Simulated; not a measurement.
# K4H4O4, a composed functional: a self-consistent calculation at fixed positions

Program: an electronic-structure code (development build), plane waves with its own PAW datasets. The cell is disordered. It was generated, and needn't be a real material.

## Input

Lengths are in Å, energies in eV and positions fractional. Keys for the starting density, mixing and convergence are left out.

```yaml
crystal:
  lattice:
    - [6.11684, -0.972066, -0.462209]
    - [-1.089353, 5.607127, -0.479828]
    - [-0.023689, 2.018671, 5.597579]
  atoms:
    - { symbol: K, position: [0.593505, 0.761433, 0.778384] }
    - { symbol: K, position: [0.178593, 0.22363, 0.509363] }
    - { symbol: K, position: [0.035535, 0.53004, 0.871936] }
    - { symbol: K, position: [0.644923, 0.067418, 0.219921] }
    - { symbol: H, position: [0.993048, 0.947024, 0.854197] }
    - { symbol: H, position: [0.313085, 0.739341, 0.133007] }
    - { symbol: H, position: [0.206331, 0.693887, 0.40453] }
    - { symbol: H, position: [0.552123, 0.604046, 0.426638] }
    - { symbol: O, position: [0.772449, 0.621844, 0.193299] }
    - { symbol: O, position: [0.445845, 0.546874, 0.192404] }
    - { symbol: O, position: [0.328138, 0.981149, 0.894782] }
    - { symbol: O, position: [0.340558, 0.293104, 0.048696] }
kpoints:
  mp_grid: { grid: [3, 4, 3], shift: [0.5, 0.0, 0.0] }
magnetization:
  spin_polarized: false
scf:
  occupations: { method: fermi_dirac, width: 0.0261 }
  lower_state_search: "off"
hamiltonian:
  pseudopotentials: { kind: paw }
  xc: { exchange: r2scan, correlation: pbe }
basis:
  ecutwfc: 500
```

## Result

- Free energy: -8495.6824 eV per cell, -707.9735 eV per atom (its zero depends on the PAW datasets)
- Energy extrapolated to zero smearing: -8495.6743 eV per cell
- Valence electrons: 64
- k-points at the start of the run: 19
- Spin: not polarised

Electrons near each atom are the smooth valence density's integral over a sphere (radii in Å: K 1.40, H 0.66, O 0.95). The spheres may overlap, only waves up to 11 Å⁻¹ are summed, and the values aren't ionic charges.

| Atom | Electrons |
|---|---|
| K 1 | 7.93 |
| K 2 | 7.89 |
| K 3 | 7.89 |
| K 4 | 7.89 |
| H 5 | 0.55 |
| H 6 | 0.46 |
| H 7 | 0.55 |
| H 8 | 0.50 |
| O 9 | 5.35 |
| O 10 | 5.43 |
| O 11 | 5.45 |
| O 12 | 5.38 |

Long-wave Fourier components of the smooth valence density, as its integral over the cell times exp(-iG·r), in electrons:

| h k l | d, Å | Re | Im |
|---|---|---|---|
| 1 0 0 | 5.848 | -10.3 | -5.96 |
| 0 0 1 | 5.749 | 13.9 | -3.77 |
| 0 1 0 | 5.263 | -4.04 | 1.94 |
| 1 -1 0 | 4.719 | 6.70 | 4.12 |
| 0 1 1 | 4.410 | -8.85 | 8.09 |
| 1 0 -1 | 4.198 | -12.3 | -7.60 |
| 1 -1 -1 | 4.172 | -4.62 | -1.32 |
| 1 0 1 | 4.008 | 1.30 | 7.10 |
| 0 1 -1 | 3.507 | 2.14 | 0.84 |
| 1 1 0 | 3.414 | -16.3 | -3.64 |
| 1 -1 1 | 3.282 | -5.84 | -9.10 |
| 1 1 1 | 3.103 | 4.74 | -3.06 |
| 2 -1 0 | 2.986 | -8.39 | -9.16 |
| 2 0 0 | 2.924 | -3.00 | -4.00 |

This state isn't known to be the ground state.
